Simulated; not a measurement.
# PtSb, PBE: a self-consistent calculation at fixed positions

Program: an electronic-structure code (development build), plane waves with its own PAW datasets. The cell is a known structure type with other elements put in, at an estimated volume. It was generated, and needn't be a real material.

## Input

Lengths are in Å, energies in eV and positions fractional. Keys for the starting density, mixing and convergence are left out.

```yaml
crystal:
  lattice:
    - [0.0, 2.971022, 2.971022]
    - [2.971022, 0.0, 2.971022]
    - [2.971022, 2.971022, 0.0]
  atoms:
    - { symbol: Pt, position: [0.0, 0.0, 0.0] }
    - { symbol: Sb, position: [0.5, 0.5, 0.5] }
kpoints:
  mp_grid: { grid: [5, 5, 5], shift: [0.0, 0.0, 0.0] }
magnetization:
  spin_polarized: false
scf:
  occupations: { method: fermi_dirac }
  lower_state_search: "off"
hamiltonian:
  pseudopotentials: { kind: paw }
  xc: pbe
basis:
  ecutwfc: 420
```

## Result

- Free energy: -19007.4820 eV per cell, -9503.7410 eV per atom (its zero depends on the PAW datasets)
- Energy extrapolated to zero smearing: -19007.4511 eV per cell
- Valence electrons: 33
- k-points at the start of the run: 10
- Spin: not polarised

Electrons near each atom are the smooth valence density's integral over a sphere (radii in Å: Pt 1.40, Sb 1.40). The spheres may overlap, only waves up to 11 Å⁻¹ are summed, and the values aren't ionic charges.

| Atom | Electrons |
|---|---|
| Pt 1 | 16.75 |
| Sb 2 | 12.86 |

Long-wave Fourier components of the smooth valence density, as its integral over the cell times exp(-iG·r), in electrons:

| h k l | d, Å | Re | Im |
|---|---|---|---|
| 0 0 1 | 3.431 | 2.41 | 0.00 |
| 0 1 0 | 3.431 | 2.41 | 0.00 |
| 1 0 0 | 3.431 | 2.41 | 0.00 |
| 1 1 1 | 3.431 | 2.41 | 0.00 |
| 0 1 1 | 2.971 | 19.4 | 0.00 |
| 1 0 1 | 2.971 | 19.4 | 0.00 |
| 1 1 0 | 2.971 | 19.4 | 0.00 |
| 0 1 -1 | 2.101 | 13.2 | 0.00 |
| 1 0 -1 | 2.101 | 13.2 | 0.00 |
| 1 1 2 | 2.101 | 13.2 | 0.00 |
| 1 2 1 | 2.101 | 13.2 | 0.00 |
| 1 -1 0 | 2.101 | 13.2 | 0.00 |
| 2 1 1 | 2.101 | 13.2 | 0.00 |
| 0 1 2 | 1.792 | 0.04 | 0.00 |

This state isn't known to be the ground state.
